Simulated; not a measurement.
# Zn13, a composed functional: a self-consistent calculation at fixed positions

Program: an electronic-structure code (development build), plane waves with its own PAW datasets. The cell is a crystal's, with a point defect. It was generated, and needn't be a real material.

## Input

Lengths are in Å, energies in eV and positions fractional. Keys for the starting density, mixing and convergence are left out.

```yaml
crystal:
  lattice:
    - [3.638784, 3.777637, 3.991171]
    - [3.616284, -3.746831, 3.982763]
    - [2.963789, 0.004463, -3.99124]
  atoms:
    - { symbol: Zn, position: [0.423309, 0.844052, 0.352087] }
    - { symbol: Zn, position: [0.159299, 0.634734, 0.665534] }
    - { symbol: Zn, position: [0.651396, 0.241498, 0.723618] }
    - { symbol: Zn, position: [0.785125, 0.361117, 0.254469] }
    - { symbol: Zn, position: [0.335217, 0.018811, 0.869539] }
    - { symbol: Zn, position: [0.981306, 0.623336, 0.179868] }
    - { symbol: Zn, position: [0.619279, 0.991923, 0.227408] }
    - { symbol: Zn, position: [0.973969, 0.376166, 0.842066] }
    - { symbol: Zn, position: [0.21697, 0.19904, 0.285574] }
    - { symbol: Zn, position: [0.780583, 0.82032, 0.593492] }
    - { symbol: Zn, position: [0.596315, 0.622444, 0.904516] }
    - { symbol: Zn, position: [0.360552, 0.395811, 0.095137] }
    - { symbol: Zn, position: [0.941239, 0.015887, 0.011387] }
kpoints:
  mp_grid: { grid: [3, 3, 4], shift: [0.5, 0.0, 0.0] }
magnetization:
  spin_polarized: false
scf:
  occupations: { method: fermi_dirac, width: 0.0152 }
  lower_state_search: "off"
hamiltonian:
  pseudopotentials: { kind: paw }
  xc: { exchange: slater, correlation: pbe }
basis:
  ecutwfc: 420
```

## Result

- Free energy: -41766.6363 eV per cell, -3212.8182 eV per atom (its zero depends on the PAW datasets)
- Energy extrapolated to zero smearing: -41766.6340 eV per cell
- Valence electrons: 156
- k-points at the start of the run: 19
- Spin: not polarised

Electrons near each atom are the smooth valence density's integral over a sphere (radii in Å: Zn 1.40). The spheres may overlap, only waves up to 11 Å⁻¹ are summed, and the values aren't ionic charges.

| Atom | Electrons |
|---|---|
| Zn 1 | 11.66 |
| Zn 2 | 11.20 |
| Zn 3 | 11.39 |
| Zn 4 | 11.40 |
| Zn 5 | 11.48 |
| Zn 6 | 11.68 |
| Zn 7 | 11.91 |
| Zn 8 | 11.66 |
| Zn 9 | 11.69 |
| Zn 10 | 11.63 |
| Zn 11 | 11.46 |
| Zn 12 | 11.50 |
| Zn 13 | 11.46 |

Long-wave Fourier components of the smooth valence density, as its integral over the cell times exp(-iG·r), in electrons:

| h k l | d, Å | Re | Im |
|---|---|---|---|
| 1 0 0 | 6.149 | -1.08 | 8.13 |
| 0 1 0 | 6.114 | 1.08 | -3.39 |
| 1 1 0 | 5.289 | -17.5 | -1.85 |
| 0 0 1 | 4.878 | 21.5 | -7.92 |
| 0 1 -1 | 4.044 | 0.20 | -7.59 |
| 1 0 -1 | 4.044 | 7.73 | -5.95 |
| 1 1 -1 | 3.989 | 8.51 | -20.7 |
| 1 -1 0 | 3.762 | -12.4 | 1.94 |
| 1 0 1 | 3.633 | -0.52 | 1.69 |
| 0 1 1 | 3.618 | -10.4 | -19.0 |
| 1 1 1 | 3.284 | 2.94 | 6.49 |
| 2 1 0 | 3.200 | -4.07 | 20.7 |
| 1 2 0 | 3.185 | -13.0 | -13.2 |
| 2 0 0 | 3.075 | -4.14 | 4.46 |

This state isn't known to be the ground state.
